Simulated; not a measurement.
# Zn2Se2N4H8, r2SCAN: a self-consistent calculation at fixed positions

Program: an electronic-structure code (development build), plane waves with its own PAW datasets. The cell is a known structure type with other elements put in, then strained and with its atoms displaced. It was generated, and needn't be a real material.

## Input

Lengths are in Å, energies in eV and positions fractional. Keys for the starting density, mixing and convergence are left out.

```yaml
crystal:
  lattice:
    - [4.13112, -0.000738, -0.042891]
    - [-0.001208, 6.632221, -0.053764]
    - [-1.182231, -0.055971, 6.937017]
  atoms:
    - { symbol: Zn, position: [0.77181, 0.935213, 0.559046] }
    - { symbol: Zn, position: [0.228591, 0.462684, 0.454016] }
    - { symbol: Se, position: [0.786868, 0.339096, 0.622744] }
    - { symbol: Se, position: [0.227517, 0.811203, 0.373018] }
    - { symbol: "N", position: [0.816506, 0.846331, 0.805185] }
    - { symbol: "N", position: [0.178647, 0.32414, 0.186218] }
    - { symbol: H, position: [0.814528, 0.70352, 0.821089] }
    - { symbol: H, position: [0.163099, 0.179713, 0.181432] }
    - { symbol: H, position: [0.064735, 0.876996, 0.88568] }
    - { symbol: H, position: [0.964588, 0.36959, 0.127273] }
    - { symbol: "N", position: [0.592879, 0.898007, 0.941685] }
    - { symbol: "N", position: [0.372348, 0.392358, 0.052277] }
    - { symbol: H, position: [0.609992, 0.033732, 0.934942] }
    - { symbol: H, position: [0.391208, 0.534404, 0.098285] }
    - { symbol: H, position: [0.759612, 0.890179, 0.050861] }
    - { symbol: H, position: [0.239244, 0.362658, 0.951785] }
kpoints:
  mp_grid: { grid: [5, 3, 3], shift: [0.0, 0.0, 0.0] }
magnetization:
  spin_polarized: false
scf:
  occupations: { method: tetrahedron }
  lower_state_search: "off"
hamiltonian:
  pseudopotentials: { kind: paw }
  xc: r2scan
basis:
  ecutwfc: 500
```

## Result

- Free energy: -19275.4367 eV per cell, -1204.7148 eV per atom (its zero depends on the PAW datasets)
- Valence electrons: 84
- k-points at the start of the run: 23
- Spin: not polarised

Electrons near each atom are the smooth valence density's integral over a sphere (radii in Å: Zn 1.40, Se 1.40, N 1.02, H 0.66). The spheres may overlap, only waves up to 11 Å⁻¹ are summed, and the values aren't ionic charges.

| Atom | Electrons |
|---|---|
| Zn 1 | 11.56 |
| Zn 2 | 11.39 |
| Se 3 | 15.07 |
| Se 4 | 15.11 |
| N 5 | 5.58 |
| N 6 | 5.72 |
| H 7 | 1.10 |
| H 8 | 1.08 |
| H 9 | 0.83 |
| H 10 | 1.10 |
| N 11 | 5.64 |
| N 12 | 5.76 |
| H 13 | 1.23 |
| H 14 | 1.02 |
| H 15 | 1.15 |
| H 16 | 1.40 |

Long-wave Fourier components of the smooth valence density, as its integral over the cell times exp(-iG·r), in electrons:

| h k l | d, Å | Re | Im |
|---|---|---|---|
| 0 0 1 | 6.924 | -24.6 | 0.59 |
| 0 1 0 | 6.632 | -2.07 | 2.33 |
| 0 1 -1 | 4.829 | -2.10 | -7.01 |
| 0 1 1 | 4.751 | 7.56 | 1.92 |
| 1 0 0 | 4.065 | 5.38 | -0.95 |
| 1 0 -1 | 3.815 | 22.5 | -1.12 |
| 1 -1 0 | 3.471 | -6.25 | 15.6 |
| 0 0 2 | 3.462 | 15.6 | -1.38 |
| 1 1 0 | 3.461 | 3.92 | 13.4 |
| 0 2 0 | 3.316 | -1.02 | 43.8 |
| 1 1 -1 | 3.316 | -14.8 | -0.27 |
| 1 -1 -1 | 3.298 | 14.5 | -3.20 |
| 1 0 1 | 3.261 | -39.1 | -0.20 |
| 0 1 -2 | 3.090 | 22.3 | -6.97 |

This state isn't known to be the ground state.
